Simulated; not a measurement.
# Se4CrNb2, r2SCAN: a self-consistent calculation at fixed positions

Program: an electronic-structure code (development build), plane waves with its own PAW datasets. The cell is strained, with displaced atoms. It was generated, and needn't be a real material.

## Input

Lengths are in Å, energies in eV and positions fractional. Keys for the starting density, mixing and convergence are left out.

```yaml
crystal:
  lattice:
    - [-0.006214, 3.340084, 0.037879]
    - [3.897621, -1.617344, 5.349852]
    - [3.090563, -0.06522, -5.44892]
  atoms:
    - { symbol: Se, position: [0.64016, 0.280223, 0.960694] }
    - { symbol: Se, position: [0.354278, 0.720459, 0.007538] }
    - { symbol: Cr, position: [0.99258, 0.020248, 0.006758] }
    - { symbol: Se, position: [0.911988, 0.781176, 0.556115] }
    - { symbol: Se, position: [0.124518, 0.199502, 0.438566] }
    - { symbol: Nb, position: [0.234259, 0.509625, 0.306727] }
    - { symbol: Nb, position: [0.741656, 0.495968, 0.685358] }
kpoints:
  mp_grid: { grid: [6, 3, 3], shift: [0.5, 0.5, 0.0] }
magnetization:
  spin_polarized: false
scf:
  occupations: { method: fermi_dirac }
  lower_state_search: "off"
hamiltonian:
  pseudopotentials: { kind: paw }
  xc: r2scan
basis:
  ecutwfc: 500
```

## Result

- Free energy: -34426.6500 eV per cell, -4918.0929 eV per atom (its zero depends on the PAW datasets)
- Energy extrapolated to zero smearing: -34426.5613 eV per cell
- Valence electrons: 104
- k-points at the start of the run: 27
- Spin: not polarised

Electrons near each atom are the smooth valence density's integral over a sphere (radii in Å: Se 1.40, Cr 1.40, Nb 1.40). The spheres may overlap, only waves up to 11 Å⁻¹ are summed, and the values aren't ionic charges.

| Atom | Electrons |
|---|---|
| Se 1 | 15.34 |
| Se 2 | 15.34 |
| Cr 3 | 13.41 |
| Se 4 | 15.53 |
| Se 5 | 15.36 |
| Nb 6 | 11.62 |
| Nb 7 | 11.74 |

Long-wave Fourier components of the smooth valence density, as the integral over the cell of the density times exp(-iG·r), in electrons:

| h k l | d, Å | Re | Im |
|---|---|---|---|
| 0 1 0 | 6.036 | -7.32 | -0.76 |
| 0 0 1 | 5.701 | 5.77 | 1.61 |
| 0 1 -1 | 5.412 | 13.1 | -0.24 |
| 0 1 1 | 3.486 | 1.80 | -2.89 |
| 0 2 -1 | 3.290 | 8.04 | 2.59 |
| 1 0 0 | 3.225 | 13.7 | -1.78 |
| 1 -1 0 | 3.212 | 11.7 | -1.85 |
| 0 1 -2 | 3.125 | -0.41 | 0.69 |
| 0 2 0 | 3.018 | -16.6 | -5.13 |
| 1 0 -1 | 2.972 | -0.13 | 3.80 |
| 1 -1 1 | 2.919 | -0.92 | 3.11 |
| 0 0 2 | 2.850 | 35.2 | 3.27 |
| 0 2 -2 | 2.706 | -35.9 | 0.77 |
| 1 -1 -1 | 2.691 | -36.6 | 6.09 |

This state isn't known to be the ground state. Spin polarisation was switched off, and a magnetic state may lie much lower.
